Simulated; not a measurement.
# P2Ag2Ca2, a composed functional: a self-consistent calculation at fixed positions

Program: an electronic-structure code (development build), plane waves with its own PAW datasets. The cell is a known structure type with other elements put in, then strained and with its atoms displaced. It was generated, and needn't be a real material.

## Input

Lengths are in Å, energies in eV and positions fractional. Keys for the starting density, mixing and convergence are left out.

```yaml
crystal:
  lattice:
    - [4.311794, 0.05163, 0.012637]
    - [-2.111184, 3.774803, -0.04066]
    - [0.023429, -0.073516, 8.018082]
  atoms:
    - { symbol: P, position: [0.32338, 0.686543, 0.767143] }
    - { symbol: P, position: [0.689855, 0.315019, 0.271911] }
    - { symbol: Ag, position: [0.335261, 0.699404, 0.24484] }
    - { symbol: Ag, position: [0.676595, 0.320399, 0.754001] }
    - { symbol: Ca, position: [0.972882, 0.982732, 0.00236] }
    - { symbol: Ca, position: [0.985863, 0.06867, 0.486055] }
kpoints:
  mp_grid: { grid: [5, 5, 3], shift: [0.0, 0.5, 0.0] }
magnetization:
  spin_polarized: false
scf:
  occupations: { method: fermi_dirac }
  lower_state_search: "off"
hamiltonian:
  pseudopotentials: { kind: paw }
  xc:
    exchange: { pbe: { weight: 1.0, kappa: 1.101, mu: 0.2257 } }
    correlation: pbe
basis:
  ecutwfc: 420
```

## Result

- Free energy: -20362.6809 eV per cell, -3393.7801 eV per atom (its zero depends on the PAW datasets)
- Energy extrapolated to zero smearing: -20362.6779 eV per cell
- Valence electrons: 68
- k-points at the start of the run: 38
- Spin: not polarised

Electrons near each atom are the smooth valence density's integral over a sphere (radii in Å: P 1.39, Ag 1.40, Ca 1.40). The spheres may overlap, only waves up to 11 Å⁻¹ are summed, and the values aren't ionic charges.

| Atom | Electrons |
|---|---|
| P 1 | 4.55 |
| P 2 | 4.64 |
| Ag 3 | 18.25 |
| Ag 4 | 18.23 |
| Ca 5 | 8.40 |
| Ca 6 | 8.45 |

Long-wave Fourier components of the smooth valence density, as the integral over the cell of the density times exp(-iG·r), in electrons:

| h k l | d, Å | Re | Im |
|---|---|---|---|
| 0 0 1 | 8.017 | 0.93 | -0.87 |
| 0 0 2 | 4.008 | -21.8 | 2.24 |
| 0 1 0 | 3.799 | -0.31 | -1.41 |
| 1 0 0 | 3.788 | -2.99 | 2.36 |
| 1 -1 0 | 3.712 | -9.83 | 3.36 |
| 0 1 -1 | 3.458 | -20.7 | 6.15 |
| 1 0 -1 | 3.430 | 19.4 | -0.21 |
| 1 0 1 | 3.420 | -20.2 | -0.03 |
| 0 1 1 | 3.409 | 21.2 | 1.78 |
| 1 -1 1 | 3.387 | 18.3 | -2.10 |
| 1 -1 -1 | 3.350 | -17.5 | -2.28 |
| 0 1 -2 | 2.783 | 18.0 | -2.52 |
| 1 0 -2 | 2.758 | 24.0 | 0.26 |
| 1 0 2 | 2.748 | 21.2 | 1.45 |

This state isn't known to be the ground state.
